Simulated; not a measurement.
# Mg2Na2Sb2RbO3Cl, a composed functional: a self-consistent calculation at fixed positions

Program: an electronic-structure code (development build), plane waves with its own PAW datasets. The cell is a stack of two films. It was generated, and needn't be a real material.

## Input

Lengths are in Å, energies in eV and positions fractional. Keys for the starting density, mixing and convergence are left out.

```yaml
crystal:
  lattice:
    - [4.666633, 0.015992, 0.002252]
    - [0.309787, 7.128367, -0.01773]
    - [0.004135, -0.021176, 8.620388]
  atoms:
    - { symbol: Mg, position: [0.156881, 0.782041, 0.453884] }
    - { symbol: Mg, position: [0.725082, 0.762494, 0.164134] }
    - { symbol: Na, position: [0.146404, 0.426522, 0.149369] }
    - { symbol: Na, position: [0.660544, 0.123056, 0.454631] }
    - { symbol: Sb, position: [0.179466, 0.021609, 0.136357] }
    - { symbol: Sb, position: [0.690657, 0.560967, 0.46348] }
    - { symbol: Rb, position: [0.132738, 0.024502, 0.770619] }
    - { symbol: O, position: [0.65739, 0.341783, 0.656781] }
    - { symbol: O, position: [0.221721, 0.564746, 0.787244] }
    - { symbol: O, position: [0.630505, 0.374463, 0.91483] }
    - { symbol: Cl, position: [0.539397, 0.482092, 0.784032] }
kpoints:
  mp_grid: { grid: [4, 3, 2], shift: [0.5, 0.0, 0.0] }
magnetization:
  spin_polarized: false
scf:
  occupations: { method: cold, width: 0.157 }
  lower_state_search: "off"
hamiltonian:
  pseudopotentials: { kind: paw }
  xc: { exchange: { rpw86: 0.78, slater: 0.22 }, correlation: lda }
basis:
  ecutwfc: 420
```

## Result

- Free energy: -26066.1831 eV per cell, -2369.6530 eV per atom (its zero depends on the PAW datasets)
- Energy extrapolated to zero smearing: -26066.1885 eV per cell
- Valence electrons: 102
- k-points at the start of the run: 12
- Spin: not polarised

Electrons near each atom are the smooth valence density's integral over a sphere (radii in Å: Mg 1.40, Na 1.40, Sb 1.40, Rb 1.40, O 0.95, Cl 1.28). The spheres may overlap, only waves up to 11 Å⁻¹ are summed, and the values aren't ionic charges.

| Atom | Electrons |
|---|---|
| Mg 1 | 8.90 |
| Mg 2 | 8.86 |
| Na 3 | 8.23 |
| Na 4 | 8.25 |
| Sb 5 | 13.18 |
| Sb 6 | 13.20 |
| Rb 7 | 7.47 |
| O 8 | 5.84 |
| O 9 | 5.72 |
| O 10 | 5.98 |
| Cl 11 | 8.77 |

Long-wave Fourier components of the smooth valence density, as its integral over the cell times exp(-iG·r), in electrons:

| h k l | d, Å | Re | Im |
|---|---|---|---|
| 0 0 1 | 8.620 | -6.21 | -6.42 |
| 0 1 0 | 7.127 | -8.95 | 3.42 |
| 0 1 -1 | 5.506 | -4.93 | 5.01 |
| 0 1 1 | 5.479 | 16.2 | -18.8 |
| 1 0 0 | 4.662 | -1.46 | 1.71 |
| 0 0 2 | 4.310 | 1.47 | -6.43 |
| 1 0 1 | 4.102 | 6.10 | -25.3 |
| 1 0 -1 | 4.098 | 7.72 | -7.29 |
| 1 1 0 | 3.988 | 16.3 | -9.05 |
| 1 -1 0 | 3.820 | 9.81 | -21.8 |
| 0 1 -2 | 3.696 | 1.48 | 10.9 |
| 0 1 2 | 3.680 | -2.72 | -6.00 |
| 1 1 -1 | 3.622 | -5.88 | -25.2 |
| 1 1 1 | 3.617 | -15.4 | 17.2 |

This state isn't known to be the ground state.
